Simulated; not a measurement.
# Ge4YbRh4, PBEsol +U: a self-consistent calculation at fixed positions

Program: an electronic-structure code (development build), plane waves with its own PAW datasets. The cell is a crystal's, with a point defect. It was generated, and needn't be a real material.

## Input

Lengths are in Å, energies in eV and positions fractional. Keys for the starting density, mixing and convergence are left out.

```yaml
crystal:
  lattice:
    - [-2.109299, 1.933466, 4.970651]
    - [4.01556, -0.004356, -0.080183]
    - [-0.008713, 8.003204, -0.112216]
  atoms:
    - { symbol: Ge, position: [0.724995, 0.352309, 0.313279], spin: 0.0 }
    - { symbol: Ge, position: [0.741084, 0.311093, 0.833372], spin: 0.0 }
    - { symbol: Ge, position: [0.249822, 0.600197, 0.184939], spin: 0.0 }
    - { symbol: Ge, position: [0.24681, 0.603097, 0.673913], spin: 0.0 }
    - { symbol: Yb, position: [0.999687, 0.978495, 0.00536], spin: 1.0 }
    - { symbol: Rh, position: [0.473797, 0.239468, 0.627169], spin: 1.0 }
    - { symbol: Rh, position: [0.502855, 0.22755, 0.129302], spin: 1.0 }
    - { symbol: Rh, position: [0.489578, 0.731887, 0.870331], spin: 1.0 }
    - { symbol: Rh, position: [0.472321, 0.721262, 0.381018], spin: 1.0 }
kpoints:
  mp_grid: { grid: [4, 5, 3], shift: [0.0, 0.0, 0.0] }
magnetization:
  spin_polarized: true
scf:
  occupations: { method: fermi_dirac }
  lower_state_search: "off"
hamiltonian:
  pseudopotentials: { kind: paw }
  xc: pbesol
  hubbard:
    projectors: all-electron-ortho-atomic
    sites:
      - { species: Rh, l: d, u: 1.67, j: 0.41 }
      - { species: Yb, l: f, u: 6.84, j: 0.4 }
basis:
  ecutwfc: 420
```

## Result

- Free energy: -56045.0549 eV per cell, -6227.2283 eV per atom (its zero depends on the PAW datasets)
- Energy extrapolated to zero smearing: -56044.9976 eV per cell
- Valence electrons: 148
- k-points at the start of the run: 31
- Spin: collinear, with every site's spin moment under 0.01 μB

Electrons near each atom are the smooth valence density's integral over a sphere (radii in Å: Ge 1.40, Yb 1.40, Rh 1.40). The spheres may overlap, only waves up to 11 Å⁻¹ are summed, and the values aren't ionic charges.

| Atom | Electrons |
|---|---|
| Ge 1 | 13.70 |
| Ge 2 | 13.67 |
| Ge 3 | 13.60 |
| Ge 4 | 13.78 |
| Yb 5 | 22.22 |
| Rh 6 | 16.62 |
| Rh 7 | 16.87 |
| Rh 8 | 16.74 |
| Rh 9 | 16.76 |

Long-wave Fourier components of the smooth valence density, as its integral over the cell times exp(-iG·r), in electrons:

| h k l | d, Å | Re | Im |
|---|---|---|---|
| 0 0 1 | 7.492 | 21.9 | -1.25 |
| 1 0 1 | 5.025 | 22.3 | 5.29 |
| 1 0 0 | 4.954 | -38.3 | -5.59 |
| 1 -1 0 | 3.772 | -12.0 | 2.60 |
| 0 0 2 | 3.746 | -8.78 | -0.94 |
| 1 0 2 | 3.674 | -11.6 | -2.33 |
| 0 1 0 | 3.669 | -10.4 | -3.36 |
| 1 0 -1 | 3.592 | 17.9 | 4.38 |
| 1 -1 1 | 3.548 | 11.2 | -2.07 |
| 0 1 1 | 3.496 | 20.0 | 2.01 |
| 1 -1 -1 | 3.215 | 17.0 | -2.79 |
| 0 1 -1 | 3.125 | 18.6 | -1.86 |
| 1 -1 2 | 2.837 | 10.7 | -6.99 |
| 0 1 2 | 2.829 | 12.0 | 4.14 |

This state isn't known to be the ground state.
